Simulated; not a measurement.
# Pd4MgIn, PBE: a self-consistent calculation at fixed positions

Program: an electronic-structure code (development build), plane waves with its own PAW datasets. The cell is a known structure type with other elements put in, then strained and with its atoms displaced. It was generated, and needn't be a real material.

## Input

Lengths are in Å, energies in eV and positions fractional. Keys for the starting density, mixing and convergence are left out.

```yaml
crystal:
  lattice:
    - [0.022531, 3.582337, 3.588595]
    - [3.612062, -0.001846, 3.612971]
    - [3.622976, 3.617627, -0.01276]
  atoms:
    - { symbol: Pd, position: [0.603756, 0.624705, 0.615511] }
    - { symbol: Pd, position: [0.129976, 0.562365, 0.597504] }
    - { symbol: Pd, position: [0.639724, 0.631847, 0.089799] }
    - { symbol: Pd, position: [0.616855, 0.134647, 0.661351] }
    - { symbol: Mg, position: [0.002152, 0.021802, 0.008264] }
    - { symbol: In, position: [0.217218, 0.353532, 0.237115] }
kpoints:
  mp_grid: { grid: [4, 4, 4], shift: [0.5, 0.5, 0.5] }
magnetization:
  spin_polarized: false
scf:
  occupations: { method: fermi_dirac }
  lower_state_search: "off"
hamiltonian:
  pseudopotentials: { kind: paw }
  xc: pbe
basis:
  ecutwfc: 420
```

## Result

- Free energy: -35412.6222 eV per cell, -5902.1037 eV per atom (its zero depends on the PAW datasets)
- Energy extrapolated to zero smearing: -35412.5581 eV per cell
- Valence electrons: 95
- k-points at the start of the run: 32
- Spin: not polarised

Electrons near each atom are the smooth valence density's integral over a sphere (radii in Å: Pd 1.40, Mg 1.40, In 1.40). The spheres may overlap, only waves up to 11 Å⁻¹ are summed, and the values aren't ionic charges.

| Atom | Electrons |
|---|---|
| Pd 1 | 17.71 |
| Pd 2 | 17.89 |
| Pd 3 | 17.70 |
| Pd 4 | 17.73 |
| Mg 5 | 9.02 |
| In 6 | 11.74 |

Long-wave Fourier components of the smooth valence density, as its integral over the cell times exp(-iG·r), in electrons:

| h k l | d, Å | Re | Im |
|---|---|---|---|
| 0 0 1 | 4.185 | -8.99 | 12.2 |
| 0 1 0 | 4.168 | -21.2 | 6.62 |
| 1 1 1 | 4.165 | -5.61 | -13.0 |
| 1 0 0 | 4.131 | -11.2 | 9.30 |
| 1 1 0 | 3.607 | -4.89 | 1.97 |
| 0 1 1 | 3.606 | 9.54 | 4.60 |
| 1 0 1 | 3.601 | -4.10 | -2.74 |
| 0 1 -1 | 2.562 | 11.5 | -2.32 |
| 1 1 2 | 2.560 | 9.76 | -7.00 |
| 1 2 1 | 2.554 | 6.03 | 1.85 |
| 1 0 -1 | 2.546 | 13.1 | 9.72 |
| 1 -1 0 | 2.536 | 11.4 | 9.46 |
| 2 1 1 | 2.535 | 14.2 | -12.4 |
| 1 0 2 | 2.183 | 15.8 | 14.7 |

This state isn't known to be the ground state.
